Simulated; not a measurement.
# I2O2Cl2, PBEsol: a self-consistent calculation at fixed positions

Program: an electronic-structure code (development build), plane waves with its own PAW datasets. The cell is strained, with displaced atoms. It was generated, and needn't be a real material.

## Input

Lengths are in Å, energies in eV and positions fractional. Keys for the starting density, mixing and convergence are left out.

```yaml
crystal:
  lattice:
    - [3.953977, 0.106267, -0.126614]
    - [0.092098, 3.47798, -0.080387]
    - [-0.25167, -0.184368, 8.276117]
  atoms:
    - { symbol: I, position: [0.99123, 0.518475, 0.116042] }
    - { symbol: I, position: [0.506836, 0.000219, 0.869647] }
    - { symbol: O, position: [0.019913, 0.995832, 0.965184] }
    - { symbol: O, position: [0.49498, 0.484783, 0.028459] }
    - { symbol: Cl, position: [0.009314, 0.992868, 0.357771] }
    - { symbol: Cl, position: [0.508075, 0.478945, 0.655114] }
kpoints:
  mp_grid: { grid: [5, 5, 2], shift: [0.5, 0.0, 0.0] }
magnetization:
  spin_polarized: false
scf:
  occupations: { method: fermi_dirac, width: 0.0718 }
  lower_state_search: "off"
hamiltonian:
  pseudopotentials: { kind: paw }
  xc: pbesol
basis:
  ecutwfc: 420
```

## Result

- Free energy: -18097.7697 eV per cell, -3016.2949 eV per atom (its zero depends on the PAW datasets)
- Energy extrapolated to zero smearing: -18097.7471 eV per cell
- Valence electrons: 60
- k-points at the start of the run: 26
- Spin: not polarised

Electrons near each atom are the smooth valence density's integral over a sphere (radii in Å: I 1.40, O 0.95, Cl 1.28). The spheres may overlap, only waves up to 11 Å⁻¹ are summed, and the values aren't ionic charges.

| Atom | Electrons |
|---|---|
| I 1 | 15.31 |
| I 2 | 15.35 |
| O 3 | 5.73 |
| O 4 | 5.74 |
| Cl 5 | 6.17 |
| Cl 6 | 6.25 |

Long-wave Fourier components of the smooth valence density, as its integral over the cell times exp(-iG·r), in electrons:

| h k l | d, Å | Re | Im |
|---|---|---|---|
| 0 0 1 | 8.258 | 25.8 | 1.49 |
| 0 0 2 | 4.129 | 7.07 | 0.72 |
| 1 0 0 | 3.944 | -0.01 | 0.37 |
| 1 0 -1 | 3.646 | 0.55 | 21.3 |
| 1 0 1 | 3.478 | 0.15 | -20.3 |
| 0 1 0 | 3.472 | 0.15 | 0.60 |
| 0 1 -1 | 3.251 | -2.16 | -9.62 |
| 0 1 1 | 3.153 | 0.35 | 11.0 |
| 1 0 -2 | 2.943 | 1.46 | 9.23 |
| 1 0 2 | 2.769 | 2.58 | -10.1 |
| 0 0 3 | 2.753 | 0.11 | -2.00 |
| 0 1 -2 | 2.715 | -1.65 | -26.9 |
| 1 1 0 | 2.675 | -4.31 | 1.23 |
| 0 1 2 | 2.603 | -0.91 | 25.8 |

This state isn't known to be the ground state.
